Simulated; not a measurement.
# As, PBE: a self-consistent calculation at fixed positions

Program: an electronic-structure code (development build), plane waves with its own PAW datasets. The system is an isolated atom, molecule or cluster in a periodic box.

## Input

Lengths are in Å, energies in eV and positions fractional. Keys for the starting density, mixing and convergence are left out.

```yaml
crystal:
  lattice:
    - [7.87199, 0.0, 0.0]
    - [0.0, 6.148757, 0.0]
    - [0.0, 0.0, 8.510148]
  atoms:
    - { symbol: As, position: [0.78759, 0.663547, 0.397649] }
kpoints:
  mp_grid: { grid: [1, 1, 1], shift: [0.0, 0.0, 0.0] }
magnetization:
  spin_polarized: false
scf:
  occupations: { method: fermi_dirac }
  lower_state_search: "off"
hamiltonian:
  pseudopotentials: { kind: paw }
  xc: pbe
basis:
  ecutwfc: 420
```

## Result

- Free energy: -4851.8185 eV per cell, -4851.8185 eV per atom (its zero depends on the PAW datasets)
- Energy extrapolated to zero smearing: -4851.6112 eV per cell
- Valence electrons: 15
- k-points at the start of the run: 1
- Spin: not polarised

Electrons near each atom are the smooth valence density's integral over a sphere (radii in Å: As 1.40). The spheres may overlap, only waves up to 11 Å⁻¹ are summed, and the values aren't ionic charges.

| Atom | Electrons |
|---|---|
| As 1 | 13.44 |

Long-wave Fourier components of the smooth valence density, as its integral over the cell times exp(-iG·r), in electrons:

| h k l | d, Å | Re | Im |
|---|---|---|---|
| 0 0 1 | 8.510 | -11.2 | -8.42 |
| 1 0 0 | 7.872 | 3.25 | 13.5 |
| 0 1 0 | 6.149 | -6.90 | 11.4 |
| 1 0 1 | 5.779 | 5.19 | -12.0 |
| 1 0 -1 | 5.779 | -10.1 | -8.36 |
| 0 1 1 | 4.984 | 11.7 | -4.73 |
| 0 1 -1 | 4.984 | -1.26 | -12.6 |
| 1 1 0 | 4.846 | -11.9 | -3.78 |
| 1 -1 0 | 4.846 | 8.90 | -8.79 |
| 0 0 2 | 4.255 | 3.33 | 11.4 |
| 1 1 1 | 4.211 | 6.91 | 9.66 |
| 1 1 -1 | 4.211 | 11.2 | -3.92 |
| 1 -1 1 | 4.211 | -11.8 | 1.61 |
| 1 -1 -1 | 4.211 | -1.75 | 11.7 |

This state isn't known to be the ground state.
